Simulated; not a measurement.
# Bi4I4S4, r2SCAN: a self-consistent calculation at fixed positions

Program: an electronic-structure code (development build), plane waves with its own PAW datasets. The cell is strained, with displaced atoms. It was generated, and needn't be a real material.

## Input

Lengths are in Å, energies in eV and positions fractional. Keys for the starting density, mixing and convergence are left out.

```yaml
crystal:
  lattice:
    - [8.659496, -0.036459, -0.037032]
    - [-0.043742, 9.864995, 0.118185]
    - [-0.018122, 0.048206, 4.070551]
  atoms:
    - { symbol: Bi, position: [0.11307, 0.117198, 0.231143] }
    - { symbol: Bi, position: [0.864854, 0.876453, 0.736951] }
    - { symbol: Bi, position: [0.637879, 0.363973, 0.199849] }
    - { symbol: Bi, position: [0.365083, 0.6149, 0.79005] }
    - { symbol: I, position: [0.506607, 0.833313, 0.26587] }
    - { symbol: I, position: [0.516356, 0.147943, 0.74323] }
    - { symbol: I, position: [0.985995, 0.657941, 0.316003] }
    - { symbol: I, position: [0.018332, 0.318664, 0.766612] }
    - { symbol: S, position: [0.822377, 0.063968, 0.195718] }
    - { symbol: S, position: [0.193988, 0.959771, 0.763198] }
    - { symbol: S, position: [0.323866, 0.453404, 0.249289] }
    - { symbol: S, position: [0.672111, 0.555464, 0.732336] }
kpoints:
  mp_grid: { grid: [2, 2, 5], shift: [0.0, 0.5, 0.0] }
magnetization:
  spin_polarized: false
scf:
  occupations: { method: gaussian, width: 0.1697 }
  lower_state_search: "off"
hamiltonian:
  pseudopotentials: { kind: paw }
  xc: r2scan
basis:
  ecutwfc: 500
```

## Result

- Free energy: -83383.0420 eV per cell, -6948.5868 eV per atom (its zero depends on the PAW datasets)
- Energy extrapolated to zero smearing: -83383.0420 eV per cell
- Valence electrons: 152
- k-points at the start of the run: 10
- Spin: not polarised

Electrons near each atom are the smooth valence density's integral over a sphere (radii in Å: Bi 1.40, I 1.40, S 1.32). The spheres may overlap, only waves up to 11 Å⁻¹ are summed, and the values aren't ionic charges.

| Atom | Electrons |
|---|---|
| Bi 1 | 12.78 |
| Bi 2 | 12.58 |
| Bi 3 | 12.58 |
| Bi 4 | 12.69 |
| I 5 | 15.11 |
| I 6 | 15.11 |
| I 7 | 15.11 |
| I 8 | 15.18 |
| S 9 | 5.30 |
| S 10 | 5.26 |
| S 11 | 5.33 |
| S 12 | 5.23 |

Long-wave Fourier components of the smooth valence density, as the integral over the cell of the density times exp(-iG·r), in electrons:

| h k l | d, Å | Re | Im |
|---|---|---|---|
| 0 1 0 | 9.863 | 2.76 | -1.46 |
| 1 0 0 | 8.659 | 0.66 | 3.03 |
| 1 -1 0 | 6.535 | 2.58 | 4.96 |
| 1 1 0 | 6.480 | 1.54 | -0.28 |
| 0 2 0 | 4.931 | -10.0 | -4.86 |
| 2 0 0 | 4.330 | 37.9 | -3.96 |
| 1 -2 0 | 4.301 | 15.6 | -1.67 |
| 1 2 0 | 4.270 | -21.4 | -5.89 |
| 0 0 1 | 4.070 | 1.67 | 1.43 |
| 2 -1 0 | 3.977 | 32.3 | -1.72 |
| 2 1 0 | 3.952 | -26.0 | -3.98 |
| 0 1 1 | 3.794 | 9.00 | -6.89 |
| 0 1 -1 | 3.731 | -9.96 | -9.64 |
| 1 0 -1 | 3.695 | -6.26 | -0.56 |

This state isn't known to be the ground state.
